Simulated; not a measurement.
# LiS4Zn, PBE: a self-consistent calculation at fixed positions

Program: an electronic-structure code (development build), plane waves with its own PAW datasets. The cell is a crystal's, with a point defect. It was generated, and needn't be a real material.

## Input

Lengths are in Å, energies in eV and positions fractional. Keys for the starting density, mixing and convergence are left out.

```yaml
crystal:
  lattice:
    - [-0.123492, 5.829696, 0.101111]
    - [5.698298, -0.123492, -0.035026]
    - [2.81461, 2.774564, -4.377439]
  atoms:
    - { symbol: Li, position: [0.498978, 0.493764, 0.012221] }
    - { symbol: S, position: [0.40407, 0.91107, 0.740769] }
    - { symbol: S, position: [0.085784, 0.1441, 0.267691] }
    - { symbol: S, position: [0.850786, 0.350534, 0.736849] }
    - { symbol: S, position: [0.652269, 0.595013, 0.267952] }
    - { symbol: Zn, position: [0.001064, 0.993182, 0.997676] }
kpoints:
  mp_grid: { grid: [4, 4, 4], shift: [0.0, 0.0, 0.0] }
magnetization:
  spin_polarized: false
scf:
  occupations: { method: fermi_dirac }
  lower_state_search: "off"
hamiltonian:
  pseudopotentials: { kind: paw }
  xc: pbe
basis:
  ecutwfc: 420
```

## Result

- Free energy: -7129.7723 eV per cell, -1188.2954 eV per atom (its zero depends on the PAW datasets)
- Energy extrapolated to zero smearing: -7129.6346 eV per cell
- Valence electrons: 39
- k-points at the start of the run: 36
- Spin: not polarised

Electrons near each atom are the smooth valence density's integral over a sphere (radii in Å: Li 1.40, S 1.32, Zn 1.40). The spheres may overlap, only waves up to 11 Å⁻¹ are summed, and the values aren't ionic charges.

| Atom | Electrons |
|---|---|
| Li 1 | 2.97 |
| S 2 | 4.95 |
| S 3 | 4.98 |
| S 4 | 4.94 |
| S 5 | 5.01 |
| Zn 6 | 11.42 |

Long-wave Fourier components of the smooth valence density, as its integral over the cell times exp(-iG·r), in electrons:

| h k l | d, Å | Re | Im |
|---|---|---|---|
| 1 0 0 | 4.938 | 8.07 | 2.26 |
| 0 1 1 | 4.808 | 8.11 | 2.90 |
| 1 0 1 | 4.783 | 7.94 | -2.23 |
| 0 1 0 | 4.759 | 7.98 | -1.76 |
| 0 0 1 | 4.408 | 10.7 | -0.05 |
| 1 -1 0 | 4.160 | 11.3 | -0.68 |
| 1 1 1 | 3.987 | 11.1 | 0.84 |
| 1 -1 -1 | 3.077 | 10.0 | 9.72 |
| 1 1 0 | 2.981 | 10.3 | -9.25 |
| 1 -1 1 | 2.977 | 10.1 | -10.2 |
| 1 1 2 | 2.934 | 10.4 | 9.66 |
| 2 0 1 | 2.912 | 1.16 | -0.11 |
| 0 2 1 | 2.847 | 1.25 | 1.03 |
| 1 0 -1 | 2.661 | 5.84 | 0.64 |

This state isn't known to be the ground state.
